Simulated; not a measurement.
# Ti3ZrRe2B4, a composed functional: a self-consistent calculation at fixed positions

Program: an electronic-structure code (development build), plane waves with its own PAW datasets. The cell is a crystal's, with a point defect. It was generated, and needn't be a real material.

## Input

Lengths are in Å, energies in eV and positions fractional. Keys for the starting density, mixing and convergence are left out.

```yaml
crystal:
  lattice:
    - [5.823955, -0.040948, 0.101328]
    - [-0.040948, 6.046605, 0.315398]
    - [0.054787, 0.170533, 3.147768]
  atoms:
    - { symbol: Ti, position: [0.181113, 0.682276, 0.484202] }
    - { symbol: Zr, position: [0.300182, 0.17788, 0.459019] }
    - { symbol: Ti, position: [0.824652, 0.322169, 0.472582] }
    - { symbol: Ti, position: [0.672457, 0.811994, 0.506276] }
    - { symbol: Re, position: [0.011932, 0.014675, 0.993628] }
    - { symbol: Re, position: [0.504244, 0.486391, 0.982019] }
    - { symbol: B, position: [0.367083, 0.886305, 0.98586] }
    - { symbol: B, position: [0.099412, 0.411074, 0.97387] }
    - { symbol: B, position: [0.588096, 0.115316, 0.048173] }
    - { symbol: B, position: [0.884909, 0.574772, 0.008661] }
kpoints:
  mp_grid: { grid: [2, 2, 4], shift: [0, 0, 0] }
magnetization:
  spin_polarized: false
scf:
  occupations: { method: fermi_dirac, width: 0.0357 }
hamiltonian:
  pseudopotentials: { kind: paw }
  xc:
    exchange: pbe
    correlation: pbe
    exx: [{ coeff: 0.256, omega: 0.538 }, { coeff: 0.037 }]
basis:
  ecutwfc: 420
```

## Result

The hybrid ran on the mesh above. Its free energy and density were then corrected to a 3×3×6 mesh, by adding the change that a PBE run showed between the two meshes.

- Free energy: -34050.1539 eV per cell, -3405.0154 eV per atom (its zero depends on the PAW datasets)
- Valence electrons: 90
- k-points at the start of the run: 12
- Spin: not polarised

Electrons near each atom are the smooth valence density's integral over a sphere (radii in Å: Ti 1.40, Zr 1.40, Re 1.40, B 1.15). The spheres may overlap, only waves up to 11 Å⁻¹ are summed, and the values aren't ionic charges.

| Atom | Electrons |
|---|---|
| Ti 1 | 11.48 |
| Zr 2 | 11.06 |
| Ti 3 | 11.65 |
| Ti 4 | 11.25 |
| Re 5 | 14.14 |
| Re 6 | 14.11 |
| B 7 | 3.22 |
| B 8 | 3.44 |
| B 9 | 3.14 |
| B 10 | 3.35 |

Long-wave Fourier components of the smooth valence density, as its integral over the cell times exp(-iG·r), in electrons:

| h k l | d, Å | Re | Im |
|---|---|---|---|
| 0 1 0 | 6.020 | -1.18 | -1.66 |
| 1 0 0 | 5.821 | 1.21 | -1.32 |
| 1 -1 0 | 4.220 | 9.66 | -0.33 |
| 1 1 0 | 4.150 | 11.1 | -4.06 |
| 0 0 1 | 3.133 | -5.46 | -2.26 |
| 0 2 0 | 3.010 | 0.01 | 0.66 |
| 2 0 0 | 2.910 | -0.54 | -3.57 |
| 0 1 1 | 2.909 | -1.68 | -3.83 |
| 1 0 1 | 2.801 | -1.58 | -2.12 |
| 1 0 -1 | 2.718 | -0.25 | -0.76 |
| 1 -2 0 | 2.692 | 14.8 | 1.83 |
| 0 1 -1 | 2.666 | 2.50 | -2.52 |
| 1 2 0 | 2.656 | -14.1 | -3.77 |
| 2 -1 0 | 2.638 | -14.2 | 0.18 |

This state isn't known to be the ground state.
